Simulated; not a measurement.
# S8SnMo6, revPBE: a self-consistent calculation at fixed positions

Program: an electronic-structure code (development build), plane waves with its own PAW datasets. The cell is disordered. It was generated, and needn't be a real material.

## Input

Lengths are in Å, energies in eV and positions fractional. Keys for the starting density, mixing and convergence are left out.

```yaml
crystal:
  lattice:
    - [6.317818, 0.480164, -0.122509]
    - [0.365682, 6.250623, 0.422629]
    - [-0.392978, 1.216014, 7.310078]
  atoms:
    - { symbol: S, position: [0.918221, 0.782918, 0.073589] }
    - { symbol: S, position: [0.811206, 0.54819, 0.327423] }
    - { symbol: S, position: [0.186739, 0.483737, 0.426309] }
    - { symbol: S, position: [0.988075, 0.841411, 0.375996] }
    - { symbol: S, position: [0.664866, 0.847654, 0.810907] }
    - { symbol: S, position: [0.392757, 0.047067, 0.504464] }
    - { symbol: S, position: [0.442666, 0.742949, 0.326762] }
    - { symbol: S, position: [0.271902, 0.71049, 0.62307] }
    - { symbol: Sn, position: [0.286645, 0.346854, 0.875691] }
    - { symbol: Mo, position: [0.303182, 0.812905, 0.963597] }
    - { symbol: Mo, position: [0.827832, 0.143631, 0.553745] }
    - { symbol: Mo, position: [0.895016, 0.558847, 0.674512] }
    - { symbol: Mo, position: [0.063953, 0.237281, 0.207681] }
    - { symbol: Mo, position: [0.50137, 0.35242, 0.228123] }
    - { symbol: Mo, position: [0.732342, 0.198074, 0.93171] }
kpoints:
  mp_grid: { grid: [3, 3, 3], shift: [0.5, 0.5, 0.5] }
magnetization:
  spin_polarized: false
scf:
  occupations: { method: gaussian, width: 0.0925 }
  lower_state_search: "off"
hamiltonian:
  pseudopotentials: { kind: paw }
  xc: revpbe
basis:
  ecutwfc: 420
```

## Result

- Free energy: -43018.5691 eV per cell, -2867.9046 eV per atom (its zero depends on the PAW datasets)
- Energy extrapolated to zero smearing: -43018.5398 eV per cell
- Valence electrons: 146
- k-points at the start of the run: 14
- Spin: not polarised

Electrons near each atom are the smooth valence density's integral over a sphere (radii in Å: S 1.32, Sn 1.40, Mo 1.40). The spheres may overlap, only waves up to 11 Å⁻¹ are summed, and the values aren't ionic charges.

| Atom | Electrons |
|---|---|
| S 1 | 5.40 |
| S 2 | 5.56 |
| S 3 | 5.49 |
| S 4 | 5.55 |
| S 5 | 5.37 |
| S 6 | 5.26 |
| S 7 | 5.29 |
| S 8 | 5.51 |
| Sn 9 | 12.32 |
| Mo 10 | 12.24 |
| Mo 11 | 12.29 |
| Mo 12 | 12.43 |
| Mo 13 | 12.38 |
| Mo 14 | 12.40 |
| Mo 15 | 12.35 |

Long-wave Fourier components of the smooth valence density, as the integral over the cell of the density times exp(-iG·r), in electrons:

| h k l | d, Å | Re | Im |
|---|---|---|---|
| 0 0 1 | 7.197 | 4.50 | -1.18 |
| 1 0 0 | 6.255 | 7.33 | -0.44 |
| 0 1 0 | 6.043 | -8.17 | -14.7 |
| 0 1 1 | 5.285 | -5.55 | -3.16 |
| 1 0 -1 | 4.953 | -4.50 | -11.4 |
| 1 1 0 | 4.713 | 7.67 | 6.12 |
| 1 0 1 | 4.518 | -17.0 | -8.00 |
| 1 1 1 | 4.169 | -0.78 | -4.64 |
| 0 1 -1 | 4.168 | 10.2 | -6.41 |
| 1 -1 0 | 4.053 | -10.7 | 6.03 |
| 1 -1 -1 | 3.917 | 7.74 | 17.7 |
| 1 1 -1 | 3.750 | 9.92 | 10.1 |
| 0 0 2 | 3.599 | 0.67 | 7.66 |
| 0 1 2 | 3.475 | 20.3 | 6.25 |

This state isn't known to be the ground state.
